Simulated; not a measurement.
# Sr2B4Ir4, HSE06: a self-consistent calculation at fixed positions

Program: an electronic-structure code (development build), plane waves with its own PAW datasets. The cell matches entry 7209434 of the Crystallography Open Database, at 0.978 times its volume per atom.

## Input

Lengths are in Å, energies in eV and positions fractional. Keys for the starting density, mixing and convergence are left out.

```yaml
crystal:
  lattice:
    - [0.0, 4.666394, 2.99068]
    - [0.0, -4.666394, 2.99068]
    - [5.3209, 0.0, -2.99068]
  atoms:
    - { symbol: Sr, position: [0.0, 0.0, 0.0] }
    - { symbol: Sr, position: [0.75, 0.25, 0.5] }
    - { symbol: B, position: [0.323, 0.677, 0.0] }
    - { symbol: B, position: [0.677, 0.323, 0.0] }
    - { symbol: B, position: [0.427, 0.573, 0.5] }
    - { symbol: B, position: [0.073, 0.927, 0.5] }
    - { symbol: Ir, position: [0.3698, 0.3698, 0.7396] }
    - { symbol: Ir, position: [0.6302, 0.6302, 0.2604] }
    - { symbol: Ir, position: [0.3802, 0.8802, 0.7604] }
    - { symbol: Ir, position: [0.1198, 0.6198, 0.2396] }
kpoints:
  mp_grid: { grid: [2, 2, 2], shift: [0, 0, 0] }
magnetization:
  spin_polarized: false
scf:
  occupations: { method: methfessel_paxton, width: 0.1435 }
hamiltonian:
  pseudopotentials: { kind: paw }
  xc: hse06
basis:
  ecutwfc: 420
```

## Result

The hybrid ran on the mesh above. Its free energy and density were then corrected to a 4×4×4 mesh, by adding the change that a PBE run showed between the two meshes.

- Free energy: -55472.4713 eV per cell, -5547.2471 eV per atom (its zero depends on the PAW datasets)
- Valence electrons: 100
- k-points at the start of the run: 5
- Spin: not polarised

Electrons near each atom are the smooth valence density's integral over a sphere (radii in Å: Sr 1.40, B 1.15, Ir 1.40). The spheres may overlap, only waves up to 11 Å⁻¹ are summed, and the values aren't ionic charges.

| Atom | Electrons |
|---|---|
| Sr 1 | 8.14 |
| Sr 2 | 8.14 |
| B 3 | 3.19 |
| B 4 | 3.19 |
| B 5 | 3.19 |
| B 6 | 3.19 |
| Ir 7 | 16.48 |
| Ir 8 | 16.48 |
| Ir 9 | 16.48 |
| Ir 10 | 16.48 |

Long-wave Fourier components of the smooth valence density, as its integral over the cell times exp(-iG·r), in electrons:

| h k l | d, Å | Re | Im |
|---|---|---|---|
| 0 1 0 | 4.552 | -13.3 | 13.3 |
| 0 1 -1 | 4.552 | -13.3 | -13.3 |
| 1 0 0 | 4.552 | -13.3 | -13.3 |
| 1 0 -1 | 4.552 | -13.3 | 13.3 |
| 1 -1 -1 | 3.508 | 3.67 | 0.00 |
| 1 -1 1 | 3.508 | 3.67 | 0.00 |
| 0 1 1 | 2.900 | 18.2 | 18.2 |
| 0 1 -2 | 2.900 | 18.2 | -18.2 |
| 1 0 1 | 2.900 | 18.2 | -18.2 |
| 1 0 -2 | 2.900 | 18.2 | 18.2 |
| 1 -2 0 | 2.672 | -5.89 | 5.89 |
| 1 -2 1 | 2.672 | -5.89 | -5.89 |
| 2 -1 -1 | 2.672 | -5.89 | -5.89 |
| 2 -1 0 | 2.672 | -5.89 | 5.89 |

This state isn't known to be the ground state.
